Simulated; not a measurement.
# Tl4ScLu3, PBE: a self-consistent calculation at fixed positions

Program: an electronic-structure code (development build), plane waves with its own PAW datasets. The cell is a crystal's, with a point defect. It was generated, and needn't be a real material.

## Input

Lengths are in Å, energies in eV and positions fractional. Keys for the starting density, mixing and convergence are left out.

```yaml
crystal:
  lattice:
    - [-5.86515, -0.018368, 0.003654]
    - [-0.003654, 9.0e-05, 5.852814]
    - [2.949116, 5.922232, 2.924669]
  atoms:
    - { symbol: Tl, position: [0.768585, 0.203149, 0.507859] }
    - { symbol: Tl, position: [0.210474, 0.759284, 0.497861] }
    - { symbol: Tl, position: [0.008816, 0.521602, 0.991234] }
    - { symbol: Tl, position: [0.482716, 0.01938, 0.98285] }
    - { symbol: Sc, position: [0.041805, 0.979331, 0.015454] }
    - { symbol: Lu, position: [0.512449, 0.465966, 0.992356] }
    - { symbol: Lu, position: [0.7409, 0.742953, 0.495801] }
    - { symbol: Lu, position: [0.260114, 0.217206, 0.505702] }
kpoints:
  mp_grid: { grid: [4, 4, 3], shift: [0.0, 0.0, 0.0] }
magnetization:
  spin_polarized: false
scf:
  occupations: { method: gaussian, width: 0.0493 }
  lower_state_search: "off"
hamiltonian:
  pseudopotentials: { kind: paw }
  xc: pbe
basis:
  ecutwfc: 420
```

## Result

- Free energy: -92107.5976 eV per cell, -11513.4497 eV per atom (its zero depends on the PAW datasets)
- Energy extrapolated to zero smearing: -92107.5906 eV per cell
- Valence electrons: 138
- k-points at the start of the run: 26
- Spin: not polarised

Electrons near each atom are the smooth valence density's integral over a sphere (radii in Å: Tl 1.40, Sc 1.40, Lu 1.40). The spheres may overlap, only waves up to 11 Å⁻¹ are summed, and the values aren't ionic charges.

| Atom | Electrons |
|---|---|
| Tl 1 | 11.57 |
| Tl 2 | 11.62 |
| Tl 3 | 11.53 |
| Tl 4 | 11.62 |
| Sc 5 | 9.53 |
| Lu 6 | 22.95 |
| Lu 7 | 22.96 |
| Lu 8 | 22.96 |

Long-wave Fourier components of the smooth valence density, as its integral over the cell times exp(-iG·r), in electrons:

| h k l | d, Å | Re | Im |
|---|---|---|---|
| 0 0 1 | 5.913 | -13.1 | 2.55 |
| 1 0 -1 | 5.267 | -14.6 | -0.16 |
| 0 1 1 | 5.246 | -17.1 | -5.19 |
| 0 1 0 | 5.245 | -5.17 | -2.43 |
| 1 0 0 | 5.241 | -11.8 | -2.09 |
| 1 1 0 | 4.146 | -12.2 | 2.03 |
| 1 -1 -1 | 4.140 | -14.0 | -6.04 |
| 1 1 -1 | 3.401 | 30.9 | 5.72 |
| 1 -1 -2 | 3.399 | 29.5 | -12.3 |
| 1 1 1 | 3.387 | 30.3 | 3.79 |
| 1 -1 0 | 3.385 | 29.9 | -14.3 |
| 1 0 -2 | 3.281 | -9.13 | 2.42 |
| 0 1 2 | 3.270 | -8.01 | -4.80 |
| 0 1 -1 | 3.269 | -18.4 | -2.68 |

This state isn't known to be the ground state.
